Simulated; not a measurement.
# Mo4Se8Ga, PBE: a self-consistent calculation at fixed positions

Program: an electronic-structure code (development build), plane waves with its own PAW datasets. The cell is a slab in vacuum. It was generated, and needn't be a real material.

## Input

Lengths are in Å, energies in eV and positions fractional. Keys for the starting density, mixing and convergence are left out.

```yaml
crystal:
  lattice:
    - [10.385079, 0.0, 0.0]
    - [0.392212, -7.494501, 0.0]
    - [0.0, 0.0, 19.2438413]
  atoms:
    - { symbol: Mo, position: [0.786609, 0.200198, 0.55825562] }
    - { symbol: Mo, position: [0.994875, 0.37943, 0.47232206] }
    - { symbol: Mo, position: [0.796021, 0.604975, 0.56095554] }
    - { symbol: Mo, position: [0.505518, 0.892724, 0.43904446] }
    - { symbol: Se, position: [0.032974, 0.658203, 0.55436079] }
    - { symbol: Se, position: [0.255492, 0.897091, 0.46725273] }
    - { symbol: Se, position: [0.037382, 0.127462, 0.54952699] }
    - { symbol: Se, position: [0.766488, 0.389852, 0.45803185] }
    - { symbol: Se, position: [0.547421, 0.654603, 0.54423941] }
    - { symbol: Se, position: [0.787188, 0.886692, 0.46632005] }
    - { symbol: Se, position: [0.541982, 0.120446, 0.5491792] }
    - { symbol: Se, position: [0.274397, 0.407717, 0.4482465] }
    - { symbol: Ga, position: [0.395778, 0.393869, 0.54628614] }
kpoints:
  mp_grid: { grid: [2, 3, 1], shift: [0.0, 0.0, 0.0] }
magnetization:
  spin_polarized: false
scf:
  occupations: { method: fermi_dirac }
hamiltonian:
  pseudopotentials: { kind: paw }
  xc: pbe
basis:
  ecutwfc: 420
```

## Result

- Free energy: -67352.1624 eV per cell, -5180.9356 eV per atom (its zero depends on the PAW datasets)
- Energy extrapolated to zero smearing: -67351.8862 eV per cell
- Valence electrons: 197
- k-points at the start of the run: 4
- Spin: not polarised

Electrons near each atom are the smooth valence density's integral over a sphere (radii in Å: Mo 1.40, Se 1.40, Ga 1.40). The spheres may overlap, only waves up to 11 Å⁻¹ are summed, and the values aren't ionic charges.

| Atom | Electrons |
|---|---|
| Mo 1 | 12.42 |
| Mo 2 | 12.50 |
| Mo 3 | 12.39 |
| Mo 4 | 12.15 |
| Se 5 | 14.88 |
| Se 6 | 14.70 |
| Se 7 | 14.95 |
| Se 8 | 15.25 |
| Se 9 | 14.94 |
| Se 10 | 14.79 |
| Se 11 | 14.94 |
| Se 12 | 14.93 |
| Ga 13 | 11.97 |

Long-wave Fourier components of the smooth valence density, as the integral over the cell of the density times exp(-iG·r), in electrons:

| h k l | d, Å | Re | Im |
|---|---|---|---|
| 0 0 1 | 19.244 | -186 | 9.81 |
| 1 0 0 | 10.371 | -0.34 | 20.0 |
| 0 0 2 | 9.622 | 155 | -17.3 |
| 1 0 1 | 9.130 | -7.90 | -15.6 |
| 1 0 -1 | 9.130 | 7.94 | -21.5 |
| 0 1 0 | 7.495 | -10.9 | -7.50 |
| 1 0 2 | 7.054 | 14.7 | 9.84 |
| 1 0 -2 | 7.054 | -13.0 | 19.1 |
| 0 1 1 | 6.984 | 12.6 | 3.72 |
| 0 1 -1 | 6.984 | 7.61 | 10.6 |
| 0 0 3 | 6.415 | -110 | 20.8 |
| 1 1 0 | 6.231 | -10.2 | -8.53 |
| 1 -1 0 | 5.929 | -9.43 | 7.78 |
| 1 1 1 | 5.928 | 5.13 | 13.4 |

This state isn't known to be the ground state.
